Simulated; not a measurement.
# Ba2Ti2Ni6, PBE: a self-consistent calculation at fixed positions

Program: an electronic-structure code (development build), plane waves with its own PAW datasets. The cell is disordered. It was generated, and needn't be a real material.

## Input

Lengths are in Å, energies in eV and positions fractional. Keys for the starting density, mixing and convergence are left out.

```yaml
crystal:
  lattice:
    - [5.720452, 0.253369, -1.015665]
    - [0.259469, 5.831888, 0.141602]
    - [0.15353, 1.347729, 4.755476]
  atoms:
    - { symbol: Ba, position: [0.328311, 0.396357, 0.725064] }
    - { symbol: Ba, position: [0.123537, 0.026434, 0.274568] }
    - { symbol: Ti, position: [0.934327, 0.720519, 0.76023] }
    - { symbol: Ti, position: [0.680196, 0.296884, 0.280737] }
    - { symbol: Ni, position: [0.613308, 0.661318, 0.407722] }
    - { symbol: Ni, position: [0.551624, 0.952065, 0.594289] }
    - { symbol: Ni, position: [0.693087, 0.048062, 0.97372] }
    - { symbol: Ni, position: [0.960519, 0.592436, 0.30139] }
    - { symbol: Ni, position: [0.966276, 0.138393, 0.710212] }
    - { symbol: Ni, position: [0.400271, 0.828847, 0.985605] }
kpoints:
  mp_grid: { grid: [3, 3, 4], shift: [0.0, 0.5, 0.0] }
magnetization:
  spin_polarized: false
scf:
  occupations: { method: fermi_dirac }
  lower_state_search: "off"
hamiltonian:
  pseudopotentials: { kind: paw }
  xc: pbe
basis:
  ecutwfc: 420
```

## Result

- Free energy: -51930.7731 eV per cell, -5193.0773 eV per atom (its zero depends on the PAW datasets)
- Energy extrapolated to zero smearing: -51930.6164 eV per cell
- Valence electrons: 152
- k-points at the start of the run: 19
- Spin: not polarised

Electrons near each atom are the smooth valence density's integral over a sphere (radii in Å: Ba 1.40, Ti 1.40, Ni 1.38). The spheres may overlap, only waves up to 11 Å⁻¹ are summed, and the values aren't ionic charges.

| Atom | Electrons |
|---|---|
| Ba 1 | 7.73 |
| Ba 2 | 7.79 |
| Ti 3 | 11.05 |
| Ti 4 | 11.15 |
| Ni 5 | 18.18 |
| Ni 6 | 18.24 |
| Ni 7 | 18.21 |
| Ni 8 | 17.89 |
| Ni 9 | 18.04 |
| Ni 10 | 17.95 |

Long-wave Fourier components of the smooth valence density, as its integral over the cell times exp(-iG·r), in electrons:

| h k l | d, Å | Re | Im |
|---|---|---|---|
| 1 0 0 | 5.723 | -8.40 | 31.4 |
| 0 1 0 | 5.531 | 24.0 | 19.7 |
| 0 0 1 | 4.663 | -7.13 | 4.69 |
| 0 1 1 | 4.281 | 27.3 | 26.3 |
| 1 1 0 | 4.256 | -12.8 | -9.49 |
| 1 0 -1 | 3.932 | -10.0 | -11.4 |
| 1 -1 0 | 3.747 | -19.6 | 18.9 |
| 1 -1 -1 | 3.507 | 6.94 | 0.48 |
| 1 0 1 | 3.364 | 3.06 | -6.36 |
| 1 1 1 | 3.354 | 5.41 | 14.3 |
| 0 1 -1 | 3.119 | 8.11 | -30.9 |
| 1 1 -1 | 2.969 | 20.7 | 8.90 |
| 2 0 0 | 2.861 | 29.0 | -6.20 |
| 0 2 1 | 2.789 | -8.49 | 13.5 |

This state isn't known to be the ground state.
